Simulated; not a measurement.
# Cu2Ga4, PBEsol: a self-consistent calculation at fixed positions

Program: an electronic-structure code (development build), plane waves with its own PAW datasets. The cell is a known structure type with other elements put in, then strained and with its atoms displaced. It was generated, and needn't be a real material.

## Input

Lengths are in Å, energies in eV and positions fractional. Keys for the starting density, mixing and convergence are left out.

```yaml
crystal:
  lattice:
    - [0.064962, 3.460642, 0.067992]
    - [5.610343, -1.627385, -0.06801]
    - [0.954682, -0.074157, -4.554314]
  atoms:
    - { symbol: Cu, position: [0.240912, 0.465294, 0.652955] }
    - { symbol: Cu, position: [0.768329, 0.539736, 0.35592] }
    - { symbol: Ga, position: [0.430125, 0.830015, 0.297715] }
    - { symbol: Ga, position: [0.610087, 0.167159, 0.700575] }
    - { symbol: Ga, position: [0.168223, 0.336891, 0.178366] }
    - { symbol: Ga, position: [0.85643, 0.677177, 0.803581] }
kpoints:
  mp_grid: { grid: [5, 3, 4], shift: [0.5, 0.0, 0.0] }
magnetization:
  spin_polarized: true
  magnetic_field: 19.35
scf:
  occupations: { method: gaussian, width: 0.0702 }
hamiltonian:
  pseudopotentials: { kind: paw }
  xc: pbesol
basis:
  ecutwfc: 420
```

## Result

- Free energy: -28148.5090 eV per cell, -4691.4182 eV per atom (its zero depends on the PAW datasets)
- Energy extrapolated to zero smearing: -28148.5060 eV per cell
- Valence electrons: 90
- k-points at the start of the run: 31
- Spin: collinear, with every site's spin moment under 0.01 μB

Electrons near each atom are the smooth valence density's integral over a sphere (radii in Å: Cu 1.40, Ga 1.40). The spheres may overlap, only waves up to 11 Å⁻¹ are summed, and the values aren't ionic charges.

| Atom | Electrons |
|---|---|
| Cu 1 | 19.58 |
| Cu 2 | 19.57 |
| Ga 3 | 12.09 |
| Ga 4 | 12.05 |
| Ga 5 | 12.24 |
| Ga 6 | 12.28 |

Long-wave Fourier components of the smooth valence density, as its integral over the cell times exp(-iG·r), in electrons:

| h k l | d, Å | Re | Im |
|---|---|---|---|
| 0 1 0 | 5.512 | -33.6 | 1.12 |
| 0 0 1 | 4.546 | -18.1 | 1.00 |
| 0 1 1 | 3.941 | 18.3 | -1.14 |
| 1 0 0 | 3.341 | -2.76 | 1.13 |
| 1 -1 0 | 3.257 | -3.35 | 1.90 |
| 0 1 -1 | 3.190 | 5.09 | -1.10 |
| 1 -1 -1 | 2.783 | 5.48 | 1.77 |
| 0 2 0 | 2.756 | 6.75 | -0.13 |
| 1 0 1 | 2.726 | 6.94 | -0.45 |
| 1 0 -1 | 2.660 | 5.88 | -3.91 |
| 0 2 1 | 2.615 | 1.63 | 1.53 |
| 1 1 0 | 2.576 | -23.9 | 2.27 |
| 1 -1 1 | 2.530 | 4.47 | -0.18 |
| 1 -2 0 | 2.464 | -26.0 | -0.18 |

This state isn't known to be the ground state.
